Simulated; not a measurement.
# MoC, a composed functional: a self-consistent calculation at fixed positions

Program: an electronic-structure code (development build), plane waves with its own PAW datasets. The cell is a known structure type with other elements put in, then strained and with its atoms displaced. It was generated, and needn't be a real material.

## Input

Lengths are in Å, energies in eV and positions fractional. Keys for the starting density, mixing and convergence are left out.

```yaml
crystal:
  lattice:
    - [0.108606, 2.228241, 2.230884]
    - [2.220844, 0.046201, 2.293289]
    - [2.276866, 2.346668, -0.009821]
  atoms:
    - { symbol: Mo, position: [0.010767, 0.993129, 0.988621] }
    - { symbol: C, position: [0.505208, 0.492378, 0.538455] }
kpoints:
  mp_grid: { grid: [7, 7, 7], shift: [0.0, 0.0, 0.5] }
magnetization:
  spin_polarized: false
scf:
  occupations: { method: fermi_dirac, width: 0.0827 }
  lower_state_search: "off"
hamiltonian:
  pseudopotentials: { kind: paw }
  xc:
    exchange: { pbe: { weight: 1.0, kappa: 0.862, mu: 0.1723 } }
    correlation: { pbe: { weight: 1.0, beta: 0.0764 } }
basis:
  ecutwfc: 420
```

## Result

- Free energy: -5169.5117 eV per cell, -2584.7559 eV per atom (its zero depends on the PAW datasets)
- Energy extrapolated to zero smearing: -5169.4978 eV per cell
- Valence electrons: 18
- k-points at the start of the run: 172
- Spin: not polarised

Electrons near each atom are the smooth valence density's integral over a sphere (radii in Å: Mo 1.40, C 1.06). The spheres may overlap, only waves up to 11 Å⁻¹ are summed, and the values aren't ionic charges.

| Atom | Electrons |
|---|---|
| Mo 1 | 12.87 |
| C 2 | 3.89 |

Long-wave Fourier components of the smooth valence density, as the integral over the cell of the density times exp(-iG·r), in electrons:

| h k l | d, Å | Re | Im |
|---|---|---|---|
| 0 0 1 | 2.657 | 4.70 | 1.01 |
| 1 1 1 | 2.644 | 4.67 | 0.80 |
| 0 1 0 | 2.569 | 4.45 | 0.18 |
| 1 0 0 | 2.476 | 4.24 | -0.36 |
| 1 1 0 | 2.266 | 6.89 | -0.11 |
| 1 0 1 | 2.259 | 6.78 | -0.40 |
| 0 1 1 | 2.190 | 6.40 | 0.29 |
| 1 1 2 | 1.634 | 3.31 | 0.01 |
| 0 1 -1 | 1.627 | 3.36 | 0.12 |
| 1 2 1 | 1.595 | 3.15 | 0.11 |
| 2 1 1 | 1.574 | 3.06 | -0.21 |
| 1 0 -1 | 1.555 | 2.91 | -0.21 |
| 1 -1 0 | 1.517 | 2.70 | -0.28 |
| 1 0 2 | 1.397 | 1.52 | 0.28 |

This state isn't known to be the ground state.
